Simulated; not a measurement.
# Br6Y2, r2SCAN: a self-consistent calculation at fixed positions

Program: an electronic-structure code (development build), plane waves with its own PAW datasets. The cell is a known structure type with other elements put in, at an estimated volume. It was generated, and needn't be a real material.

## Input

Lengths are in Å, energies in eV and positions fractional. Keys for the starting density, mixing and convergence are left out.

```yaml
crystal:
  lattice:
    - [6.906936, 0.0, 0.0]
    - [-3.453468, 5.981589, 0.0]
    - [-3.453468, 1.993863, 6.42128]
  atoms:
    - { symbol: Br, position: [0.07123, 0.58246, 0.24936] }
    - { symbol: Br, position: [0.41754, 0.23941, 0.24936] }
    - { symbol: Br, position: [0.76059, 0.92877, 0.24936] }
    - { symbol: Br, position: [0.92877, 0.41754, 0.75064] }
    - { symbol: Br, position: [0.58246, 0.76059, 0.75064] }
    - { symbol: Br, position: [0.23941, 0.07123, 0.75064] }
    - { symbol: "Y", position: [0.16627, 0.83373, 0.49881] }
    - { symbol: "Y", position: [0.83373, 0.16627, 0.50119] }
kpoints:
  mp_grid: { grid: [3, 3, 3], shift: [0.0, 0.0, 0.5] }
magnetization:
  spin_polarized: false
scf:
  occupations: { method: fermi_dirac }
  lower_state_search: "off"
hamiltonian:
  pseudopotentials: { kind: paw }
  xc: r2scan
basis:
  ecutwfc: 500
```

## Result

- Free energy: -24493.8028 eV per cell, -3061.7253 eV per atom (its zero depends on the PAW datasets)
- Energy extrapolated to zero smearing: -24493.8028 eV per cell
- Valence electrons: 64
- k-points at the start of the run: 6
- Spin: not polarised

Electrons near each atom are the smooth valence density's integral over a sphere (radii in Å: Br 1.40, Y 1.40). The spheres may overlap, only waves up to 11 Å⁻¹ are summed, and the values aren't ionic charges.

| Atom | Electrons |
|---|---|
| Br 1 | 6.15 |
| Br 2 | 6.15 |
| Br 3 | 6.15 |
| Br 4 | 6.15 |
| Br 5 | 6.15 |
| Br 6 | 6.15 |
| Y 7 | 8.78 |
| Y 8 | 8.78 |

Long-wave Fourier components of the smooth valence density, as its integral over the cell times exp(-iG·r), in electrons:

| h k l | d, Å | Re | Im |
|---|---|---|---|
| 0 0 1 | 6.421 | -17.5 | 0.00 |
| 1 0 0 | 5.713 | 9.47 | 0.00 |
| 1 -1 -1 | 5.713 | 9.47 | 0.00 |
| 0 1 0 | 5.713 | 9.47 | 0.00 |
| 1 0 -1 | 5.081 | -8.50 | 0.00 |
| 1 -1 0 | 5.081 | -8.50 | 0.00 |
| 0 1 1 | 5.081 | -8.50 | 0.00 |
| 1 0 1 | 3.751 | -5.91 | 0.00 |
| 1 -1 -2 | 3.751 | -5.91 | 0.00 |
| 0 1 -1 | 3.751 | -5.91 | 0.00 |
| 2 -1 -1 | 3.454 | 1.17 | 0.00 |
| 1 1 0 | 3.454 | 1.17 | 0.00 |
| 1 -2 -1 | 3.454 | 1.17 | 0.00 |
| 0 1 2 | 3.239 | 4.80 | 0.00 |

This state isn't known to be the ground state.
